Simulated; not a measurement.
# O8H4In4, a composed functional: a self-consistent calculation at fixed positions

Program: an electronic-structure code (development build), plane waves with its own PAW datasets. The cell is a known structure type with other elements put in, at an estimated volume, with no exact symmetry. It was generated, and needn't be a real material.

## Input

Lengths are in Å, energies in eV and positions fractional. Keys for the starting density, mixing and convergence are left out.

```yaml
crystal:
  lattice:
    - [4.81465256, 0.00034867, -0.05309388]
    - [0.00075596, 10.53960863, -0.03156149]
    - [-0.03487042, -0.00957315, 3.10432498]
  atoms:
    - { symbol: O, position: [0.701972, 0.191839, 0.262799] }
    - { symbol: O, position: [0.277832, 0.802992, 0.759649] }
    - { symbol: O, position: [0.224837, 0.314969, 0.754894] }
    - { symbol: O, position: [0.799071, 0.69793, 0.255705] }
    - { symbol: H, position: [0.415168, 0.085657, 0.251912] }
    - { symbol: H, position: [0.603357, 0.913574, 0.757648] }
    - { symbol: H, position: [0.91219, 0.417563, 0.741604] }
    - { symbol: H, position: [0.107747, 0.58275, 0.259223] }
    - { symbol: In, position: [0.033283, 0.853755, 0.269157] }
    - { symbol: In, position: [0.960866, 0.150762, 0.74655] }
    - { symbol: In, position: [0.564914, 0.641109, 0.754917] }
    - { symbol: In, position: [0.439363, 0.357458, 0.25598] }
    - { symbol: O, position: [0.190502, 0.04664, 0.25289] }
    - { symbol: O, position: [0.819526, 0.945114, 0.743605] }
    - { symbol: O, position: [0.704092, 0.444991, 0.733651] }
    - { symbol: O, position: [0.284703, 0.554922, 0.208871] }
kpoints:
  mp_grid: { grid: [4, 2, 6], shift: [0.5, 0.5, 0.5] }
magnetization:
  spin_polarized: false
scf:
  occupations: { method: gaussian, width: 0.0282 }
  lower_state_search: "off"
hamiltonian:
  pseudopotentials: { kind: paw }
  xc:
    exchange: { pbe: { weight: 1.0, kappa: 0.848, mu: 0.2578 } }
    correlation: pbe
basis:
  ecutwfc: 420
```

## Result

- Free energy: -27146.1916 eV per cell, -1696.6370 eV per atom (its zero depends on the PAW datasets)
- Energy extrapolated to zero smearing: -27146.1916 eV per cell
- Valence electrons: 104
- k-points at the start of the run: 24
- Spin: not polarised

Electrons near each atom are the smooth valence density's integral over a sphere (radii in Å: O 0.95, H 0.66, In 1.40). The spheres may overlap, only waves up to 11 Å⁻¹ are summed, and the values aren't ionic charges.

| Atom | Electrons |
|---|---|
| O 1 | 5.76 |
| O 2 | 5.76 |
| O 3 | 5.86 |
| O 4 | 5.83 |
| H 5 | 0.69 |
| H 6 | 0.78 |
| H 7 | 0.88 |
| H 8 | 1.19 |
| In 9 | 12.17 |
| In 10 | 11.84 |
| In 11 | 11.86 |
| In 12 | 12.15 |
| O 13 | 5.78 |
| O 14 | 5.86 |
| O 15 | 5.86 |
| O 16 | 5.95 |

Long-wave Fourier components of the smooth valence density, as the integral over the cell of the density times exp(-iG·r), in electrons:

| h k l | d, Å | Re | Im |
|---|---|---|---|
| 0 1 0 | 10.540 | -0.91 | 0.31 |
| 0 2 0 | 5.270 | -8.37 | 1.00 |
| 1 0 0 | 4.814 | 2.50 | -0.03 |
| 1 1 0 | 4.379 | 23.4 | 2.29 |
| 1 -1 0 | 4.379 | 26.8 | -1.19 |
| 1 2 0 | 3.554 | 9.87 | -0.30 |
| 1 -2 0 | 3.554 | -10.3 | -1.14 |
| 0 3 0 | 3.513 | -0.08 | -0.17 |
| 0 0 1 | 3.104 | -0.86 | 0.18 |
| 0 1 -1 | 2.982 | -1.97 | 1.48 |
| 0 1 1 | 2.972 | -1.00 | -0.17 |
| 1 3 0 | 2.838 | -19.5 | -0.94 |
| 1 -3 0 | 2.838 | -17.3 | -1.72 |
| 0 2 -1 | 2.682 | -2.92 | -1.34 |

This state isn't known to be the ground state.
